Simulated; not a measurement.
# CsTeAg5S2, r2SCAN: a self-consistent calculation at fixed positions

Program: an electronic-structure code (development build), plane waves with its own PAW datasets. The cell is a crystal's, with a point defect. It was generated, and needn't be a real material.

## Input

Lengths are in Å, energies in eV and positions fractional. Keys for the starting density, mixing and convergence are left out.

```yaml
crystal:
  lattice:
    - [4.343306, 0.016101, -0.007308]
    - [0.016101, 4.348603, 0.002571]
    - [-0.019152, 0.006738, 11.30908]
  atoms:
    - { symbol: Cs, position: [0.520306, 0.522735, 0.502148] }
    - { symbol: Te, position: [0.46645, 0.480605, 0.005489] }
    - { symbol: Ag, position: [0.014676, 0.980357, 0.004473] }
    - { symbol: Ag, position: [0.961465, 0.498543, 0.183112] }
    - { symbol: Ag, position: [0.521152, 0.983241, 0.204837] }
    - { symbol: S, position: [0.988857, 0.485977, 0.815383] }
    - { symbol: Ag, position: [0.489305, 0.991488, 0.806389] }
    - { symbol: Ag, position: [0.959201, 0.979135, 0.320593] }
    - { symbol: S, position: [0.996108, 0.979824, 0.663478] }
kpoints:
  mp_grid: { grid: [4, 4, 2], shift: [0.0, 0.0, 0.5] }
magnetization:
  spin_polarized: false
scf:
  occupations: { method: fermi_dirac }
  lower_state_search: "off"
hamiltonian:
  pseudopotentials: { kind: paw }
  xc: r2scan
basis:
  ecutwfc: 500
```

## Result

- Free energy: -52510.1495 eV per cell, -5834.4611 eV per atom (its zero depends on the PAW datasets)
- Energy extrapolated to zero smearing: -52510.0575 eV per cell
- Valence electrons: 132
- k-points at the start of the run: 16
- Spin: not polarised

Electrons near each atom are the smooth valence density's integral over a sphere (radii in Å: Cs 1.40, Te 1.40, Ag 1.40, S 1.32). The spheres may overlap, only waves up to 11 Å⁻¹ are summed, and the values aren't ionic charges.

| Atom | Electrons |
|---|---|
| Cs 1 | 6.69 |
| Te 2 | 14.05 |
| Ag 3 | 17.97 |
| Ag 4 | 18.10 |
| Ag 5 | 18.20 |
| S 6 | 5.04 |
| Ag 7 | 17.90 |
| Ag 8 | 18.28 |
| S 9 | 5.13 |

Long-wave Fourier components of the smooth valence density, as the integral over the cell of the density times exp(-iG·r), in electrons:

| h k l | d, Å | Re | Im |
|---|---|---|---|
| 0 0 1 | 11.309 | 35.9 | -24.6 |
| 0 0 2 | 5.654 | -17.7 | -0.48 |
| 0 1 0 | 4.348 | 29.0 | 5.67 |
| 1 0 0 | 4.343 | 5.88 | 5.74 |
| 0 1 1 | 4.060 | 3.66 | -1.12 |
| 1 0 -1 | 4.059 | -11.0 | 15.2 |
| 0 1 -1 | 4.057 | -0.95 | -0.51 |
| 1 0 1 | 4.050 | 7.28 | -23.8 |
| 0 0 3 | 3.770 | -1.81 | 7.37 |
| 1 0 -2 | 3.450 | -0.25 | -6.65 |
| 0 1 2 | 3.449 | -21.9 | 15.5 |
| 0 1 -2 | 3.445 | -20.6 | -19.2 |
| 1 0 2 | 3.439 | 1.81 | -10.3 |
| 1 1 0 | 3.084 | -1.19 | 3.18 |

This state isn't known to be the ground state.
